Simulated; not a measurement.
# Sb4Ag4Pt4, PBE: a self-consistent calculation at fixed positions

Program: an electronic-structure code (development build), plane waves with its own PAW datasets. The cell is disordered. It was generated, and needn't be a real material.

## Input

Lengths are in Å, energies in eV and positions fractional. Keys for the starting density, mixing and convergence are left out.

```yaml
crystal:
  lattice:
    - [6.238049, -0.623364, -0.865]
    - [0.644387, 6.847334, -0.330913]
    - [-0.637476, 0.196928, 6.377349]
  atoms:
    - { symbol: Sb, position: [0.366385, 0.326642, 0.983656] }
    - { symbol: Sb, position: [0.720194, 0.552542, 0.254866] }
    - { symbol: Sb, position: [0.066177, 0.018839, 0.841691] }
    - { symbol: Sb, position: [0.363739, 0.012736, 0.261993] }
    - { symbol: Ag, position: [0.401947, 0.731755, 0.916637] }
    - { symbol: Ag, position: [0.288308, 0.606464, 0.310085] }
    - { symbol: Ag, position: [0.581765, 0.385121, 0.638871] }
    - { symbol: Ag, position: [0.713619, 0.04972, 0.047957] }
    - { symbol: Pt, position: [0.65058, 0.863599, 0.629801] }
    - { symbol: Pt, position: [0.043911, 0.268055, 0.347277] }
    - { symbol: Pt, position: [0.987599, 0.875752, 0.415367] }
    - { symbol: Pt, position: [0.973741, 0.540285, 0.912098] }
kpoints:
  mp_grid: { grid: [3, 3, 3], shift: [0.5, 0.0, 0.5] }
magnetization:
  spin_polarized: false
scf:
  occupations: { method: fermi_dirac, width: 0.084 }
  lower_state_search: "off"
hamiltonian:
  pseudopotentials: { kind: paw }
  xc: pbe
basis:
  ecutwfc: 420
```

## Result

- Free energy: -106388.6518 eV per cell, -8865.7210 eV per atom (its zero depends on the PAW datasets)
- Energy extrapolated to zero smearing: -106388.5762 eV per cell
- Valence electrons: 208
- k-points at the start of the run: 14
- Spin: not polarised

Electrons near each atom are the smooth valence density's integral over a sphere (radii in Å: Sb 1.40, Ag 1.40, Pt 1.40). The spheres may overlap, only waves up to 11 Å⁻¹ are summed, and the values aren't ionic charges.

| Atom | Electrons |
|---|---|
| Sb 1 | 13.14 |
| Sb 2 | 13.02 |
| Sb 3 | 13.03 |
| Sb 4 | 13.11 |
| Ag 5 | 18.06 |
| Ag 6 | 18.08 |
| Ag 7 | 17.89 |
| Ag 8 | 18.05 |
| Pt 9 | 16.76 |
| Pt 10 | 16.78 |
| Pt 11 | 16.84 |
| Pt 12 | 16.70 |

Long-wave Fourier components of the smooth valence density, as its integral over the cell times exp(-iG·r), in electrons:

| h k l | d, Å | Re | Im |
|---|---|---|---|
| 0 1 0 | 6.883 | 0.13 | 12.8 |
| 0 0 1 | 6.227 | 12.1 | -14.1 |
| 1 0 0 | 6.148 | -6.86 | -0.86 |
| 1 0 -1 | 5.009 | 8.12 | 3.82 |
| 0 1 -1 | 4.681 | 2.68 | -5.20 |
| 1 -1 0 | 4.598 | 7.47 | 14.3 |
| 1 1 0 | 4.573 | 10.9 | 2.42 |
| 0 1 1 | 4.557 | -4.44 | -2.58 |
| 1 1 -1 | 4.084 | -3.85 | 1.39 |
| 1 -1 -1 | 4.017 | -26.1 | 2.62 |
| 1 0 1 | 3.934 | -22.4 | -18.6 |
| 1 -1 1 | 3.446 | -13.8 | 17.1 |
| 0 2 0 | 3.442 | 21.2 | 8.29 |
| 1 1 1 | 3.385 | -12.2 | 9.12 |

This state isn't known to be the ground state.
